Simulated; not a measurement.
# P3Ag3Ca3, a composed functional: a self-consistent calculation at fixed positions

Program: an electronic-structure code (development build), plane waves with its own PAW datasets. The cell is strained, with displaced atoms. It was generated, and needn't be a real material.

## Input

Lengths are in Å, energies in eV and positions fractional. Keys for the starting density, mixing and convergence are left out.

```yaml
crystal:
  lattice:
    - [6.944386, 0.031507, -0.106986]
    - [-3.444908, 6.145708, 0.03736]
    - [-0.063387, -0.011038, 4.265034]
  atoms:
    - { symbol: P, position: [0.330991, 0.67215, 0.996288] }
    - { symbol: P, position: [0.673403, 0.337438, 0.985544] }
    - { symbol: Ag, position: [0.243196, 0.002089, 0.985751] }
    - { symbol: Ag, position: [0.744619, 0.750914, 0.992036] }
    - { symbol: Ag, position: [0.99556, 0.250714, 0.011709] }
    - { symbol: Ca, position: [0.57188, 0.003545, 0.497025] }
    - { symbol: Ca, position: [0.411559, 0.401981, 0.49242] }
    - { symbol: Ca, position: [0.99806, 0.595943, 0.497398] }
    - { symbol: P, position: [0.989974, 0.992022, 0.489557] }
kpoints:
  mp_grid: { grid: [3, 3, 4], shift: [0.5, 0.0, 0.5] }
magnetization:
  spin_polarized: false
scf:
  occupations: { method: fermi_dirac }
  lower_state_search: "off"
hamiltonian:
  pseudopotentials: { kind: paw }
  xc: { exchange: slater, correlation: pbe }
basis:
  ecutwfc: 420
```

## Result

- Free energy: -29608.4275 eV per cell, -3289.8253 eV per atom (its zero depends on the PAW datasets)
- Energy extrapolated to zero smearing: -29608.4267 eV per cell
- Valence electrons: 102
- k-points at the start of the run: 18
- Spin: not polarised

Electrons near each atom are the smooth valence density's integral over a sphere (radii in Å: P 1.39, Ag 1.40, Ca 1.40). The spheres may overlap, only waves up to 11 Å⁻¹ are summed, and the values aren't ionic charges.

| Atom | Electrons |
|---|---|
| P 1 | 4.37 |
| P 2 | 4.41 |
| Ag 3 | 18.08 |
| Ag 4 | 18.07 |
| Ag 5 | 18.06 |
| Ca 6 | 8.50 |
| Ca 7 | 8.48 |
| Ca 8 | 8.52 |
| P 9 | 4.36 |

Long-wave Fourier components of the smooth valence density, as the integral over the cell of the density times exp(-iG·r), in electrons:

| h k l | d, Å | Re | Im |
|---|---|---|---|
| 0 1 0 | 6.161 | 11.7 | -0.17 |
| 1 0 0 | 6.071 | 11.1 | 0.12 |
| 1 -1 0 | 6.025 | 11.1 | -1.16 |
| 0 0 1 | 4.263 | 27.4 | 0.57 |
| 1 1 0 | 3.549 | -14.5 | -16.0 |
| 1 0 -1 | 3.538 | 13.8 | 1.83 |
| 1 -2 0 | 3.521 | -13.8 | -15.8 |
| 1 -1 -1 | 3.520 | 11.6 | 1.52 |
| 0 1 -1 | 3.514 | 14.9 | -1.19 |
| 0 1 1 | 3.498 | 11.5 | 1.16 |
| 2 -1 0 | 3.471 | -15.2 | 14.9 |
| 1 0 1 | 3.443 | 14.4 | -0.22 |
| 1 -1 1 | 3.442 | 16.2 | 2.28 |
| 0 2 0 | 3.081 | -3.32 | 0.02 |

This state isn't known to be the ground state.
